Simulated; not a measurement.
# Pb4Rh2, a composed functional: a self-consistent calculation at fixed positions

Program: an electronic-structure code (development build), plane waves with its own PAW datasets. The cell is a known structure type with other elements put in, then strained and with its atoms displaced. It was generated, and needn't be a real material.

## Input

Lengths are in Å, energies in eV and positions fractional. Keys for the starting density, mixing and convergence are left out.

```yaml
crystal:
  lattice:
    - [-0.161468, 0.050449, 5.516534]
    - [3.341969, -3.415134, 2.621037]
    - [3.592577, 3.504275, -2.830159]
  atoms:
    - { symbol: Pb, position: [0.692575, 0.508109, 0.834534] }
    - { symbol: Pb, position: [0.165296, 0.15402, 0.514622] }
    - { symbol: Pb, position: [0.301263, 0.513789, 0.182948] }
    - { symbol: Pb, position: [0.88597, 0.81068, 0.527693] }
    - { symbol: Rh, position: [0.247855, 0.995888, 0.972929] }
    - { symbol: Rh, position: [0.780555, 0.981452, 0.006968] }
kpoints:
  mp_grid: { grid: [4, 4, 4], shift: [0.0, 0.0, 0.0] }
magnetization:
  spin_polarized: false
scf:
  occupations: { method: fermi_dirac }
  lower_state_search: "off"
hamiltonian:
  pseudopotentials: { kind: paw }
  xc: { exchange: pbe, correlation: none }
basis:
  ecutwfc: 420
```

## Result

- Free energy: -59748.3252 eV per cell, -9958.0542 eV per atom (its zero depends on the PAW datasets)
- Energy extrapolated to zero smearing: -59748.2691 eV per cell
- Valence electrons: 90
- k-points at the start of the run: 36
- Spin: not polarised

Electrons near each atom are the smooth valence density's integral over a sphere (radii in Å: Pb 1.40, Rh 1.40). The spheres may overlap, only waves up to 11 Å⁻¹ are summed, and the values aren't ionic charges.

| Atom | Electrons |
|---|---|
| Pb 1 | 12.14 |
| Pb 2 | 12.12 |
| Pb 3 | 12.13 |
| Pb 4 | 12.14 |
| Rh 5 | 16.30 |
| Rh 6 | 16.29 |

Long-wave Fourier components of the smooth valence density, as its integral over the cell times exp(-iG·r), in electrons:

| h k l | d, Å | Re | Im |
|---|---|---|---|
| 0 0 1 | 4.977 | 16.8 | 4.10 |
| 0 1 0 | 4.847 | 16.9 | 4.58 |
| 1 0 -1 | 4.442 | 1.42 | 1.39 |
| 1 0 0 | 4.363 | 8.72 | -2.43 |
| 1 1 -1 | 4.280 | -6.48 | 0.70 |
| 1 1 0 | 4.190 | 1.06 | 0.00 |
| 0 1 -1 | 3.484 | 8.37 | -1.50 |
| 0 1 1 | 3.462 | 7.53 | 4.36 |
| 1 0 -2 | 2.778 | 18.7 | 2.99 |
| 2 1 -1 | 2.754 | 6.10 | 2.66 |
| 1 -1 -1 | 2.753 | -21.8 | 0.34 |
| 1 1 -2 | 2.743 | -22.2 | -1.63 |
| 1 -1 0 | 2.740 | 20.0 | -3.67 |
| 1 0 1 | 2.721 | -17.7 | 2.96 |

This state isn't known to be the ground state.
